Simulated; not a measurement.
# Si2YNi3, PBE: a self-consistent calculation at fixed positions

Program: an electronic-structure code (development build), plane waves with its own PAW datasets. The cell is disordered. It was generated, and needn't be a real material.

## Input

Lengths are in Å, energies in eV and positions fractional. Keys for the starting density, mixing and convergence are left out.

```yaml
crystal:
  lattice:
    - [4.547191, 0.548587, 0.651528]
    - [-0.196377, 4.583477, 0.437273]
    - [0.171085, 0.465248, 4.445095]
  atoms:
    - { symbol: Si, position: [0.131722, 0.101445, 0.651107] }
    - { symbol: Si, position: [0.894641, 0.736484, 0.944136] }
    - { symbol: "Y", position: [0.681848, 0.990472, 0.43193] }
    - { symbol: Ni, position: [0.696258, 0.34399, 0.85203] }
    - { symbol: Ni, position: [0.25034, 0.008355, 0.110661] }
    - { symbol: Ni, position: [0.099916, 0.538359, 0.363989] }
kpoints:
  mp_grid: { grid: [4, 4, 4], shift: [0.5, 0.0, 0.5] }
magnetization:
  spin_polarized: false
scf:
  occupations: { method: fermi_dirac }
  lower_state_search: "off"
hamiltonian:
  pseudopotentials: { kind: paw }
  xc: pbe
basis:
  ecutwfc: 420
```

## Result

- Free energy: -22639.1204 eV per cell, -3773.1867 eV per atom (its zero depends on the PAW datasets)
- Energy extrapolated to zero smearing: -22639.0534 eV per cell
- Valence electrons: 73
- k-points at the start of the run: 32
- Spin: not polarised

Electrons near each atom are the smooth valence density's integral over a sphere (radii in Å: Si 1.40, Y 1.40, Ni 1.38). The spheres may overlap, only waves up to 11 Å⁻¹ are summed, and the values aren't ionic charges.

| Atom | Electrons |
|---|---|
| Si 1 | 4.21 |
| Si 2 | 3.83 |
| Y 3 | 9.32 |
| Ni 4 | 17.72 |
| Ni 5 | 17.91 |
| Ni 6 | 17.81 |

Long-wave Fourier components of the smooth valence density, as its integral over the cell times exp(-iG·r), in electrons:

| h k l | d, Å | Re | Im |
|---|---|---|---|
| 1 0 0 | 4.535 | 7.79 | -3.48 |
| 0 1 0 | 4.512 | 0.95 | -8.79 |
| 0 0 1 | 4.317 | 5.10 | -9.78 |
| 0 1 1 | 3.451 | 21.2 | -15.0 |
| 1 0 1 | 3.445 | -31.5 | -11.3 |
| 1 1 0 | 3.289 | 0.26 | -2.10 |
| 1 -1 0 | 3.115 | -20.5 | -15.9 |
| 1 1 1 | 3.025 | 19.1 | -3.64 |
| 1 0 -1 | 2.883 | 14.7 | 9.19 |
| 0 1 -1 | 2.868 | -1.94 | -2.14 |
| 1 -1 -1 | 2.533 | -0.51 | -26.0 |
| 1 -1 1 | 2.520 | 10.2 | -18.8 |
| 1 1 -1 | 2.338 | 9.53 | -35.3 |
| 2 0 0 | 2.268 | -19.2 | -20.7 |

This state isn't known to be the ground state.
